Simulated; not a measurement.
# LuPb3, PBE: a self-consistent calculation at fixed positions

Program: an electronic-structure code (development build), plane waves with its own PAW datasets. The cell is a known structure type with other elements put in, at an estimated volume. It was generated, and needn't be a real material.

## Input

Lengths are in Å, energies in eV and positions fractional. Keys for the starting density, mixing and convergence are left out.

```yaml
crystal:
  lattice:
    - [4.804543, 0.0, 0.0]
    - [0.0, 4.804543, 0.0]
    - [0.0, 0.0, 4.804543]
  atoms:
    - { symbol: Lu, position: [0.0, 0.0, 0.0] }
    - { symbol: Pb, position: [0.0, 0.5, 0.5] }
    - { symbol: Pb, position: [0.5, 0.0, 0.5] }
    - { symbol: Pb, position: [0.5, 0.5, 0.0] }
kpoints:
  mp_grid: { grid: [4, 4, 4], shift: [0.0, 0.0, 0.0] }
magnetization:
  spin_polarized: false
scf:
  occupations: { method: cold, width: 0.0624 }
  lower_state_search: "off"
hamiltonian:
  pseudopotentials: { kind: paw }
  xc: pbe
basis:
  ecutwfc: 420
```

## Result

- Free energy: -50452.2729 eV per cell, -12613.0682 eV per atom (its zero depends on the PAW datasets)
- Energy extrapolated to zero smearing: -50452.2717 eV per cell
- Valence electrons: 67
- k-points at the start of the run: 10
- Spin: not polarised

Electrons near each atom are the smooth valence density's integral over a sphere (radii in Å: Lu 1.40, Pb 1.40). The spheres may overlap, only waves up to 11 Å⁻¹ are summed, and the values aren't ionic charges.

| Atom | Electrons |
|---|---|
| Lu 1 | 22.75 |
| Pb 2 | 12.07 |
| Pb 3 | 12.07 |
| Pb 4 | 12.07 |

Long-wave Fourier components of the smooth valence density, as its integral over the cell times exp(-iG·r), in electrons:

| h k l | d, Å | Re | Im |
|---|---|---|---|
| 0 0 1 | 4.804 | 10.3 | 0.00 |
| 0 1 0 | 4.804 | 10.3 | 0.00 |
| 1 0 0 | 4.804 | 10.3 | 0.00 |
| 0 1 1 | 3.397 | 9.78 | 0.00 |
| 0 1 -1 | 3.397 | 9.78 | 0.00 |
| 1 0 1 | 3.397 | 9.78 | 0.00 |
| 1 0 -1 | 3.397 | 9.78 | 0.00 |
| 1 1 0 | 3.397 | 9.78 | 0.00 |
| 1 -1 0 | 3.397 | 9.78 | 0.00 |
| 1 1 1 | 2.774 | 36.8 | 0.00 |
| 1 1 -1 | 2.774 | 36.8 | 0.00 |
| 1 -1 1 | 2.774 | 36.8 | 0.00 |
| 1 -1 -1 | 2.774 | 36.8 | 0.00 |
| 0 0 2 | 2.402 | 31.8 | 0.00 |

This state isn't known to be the ground state.
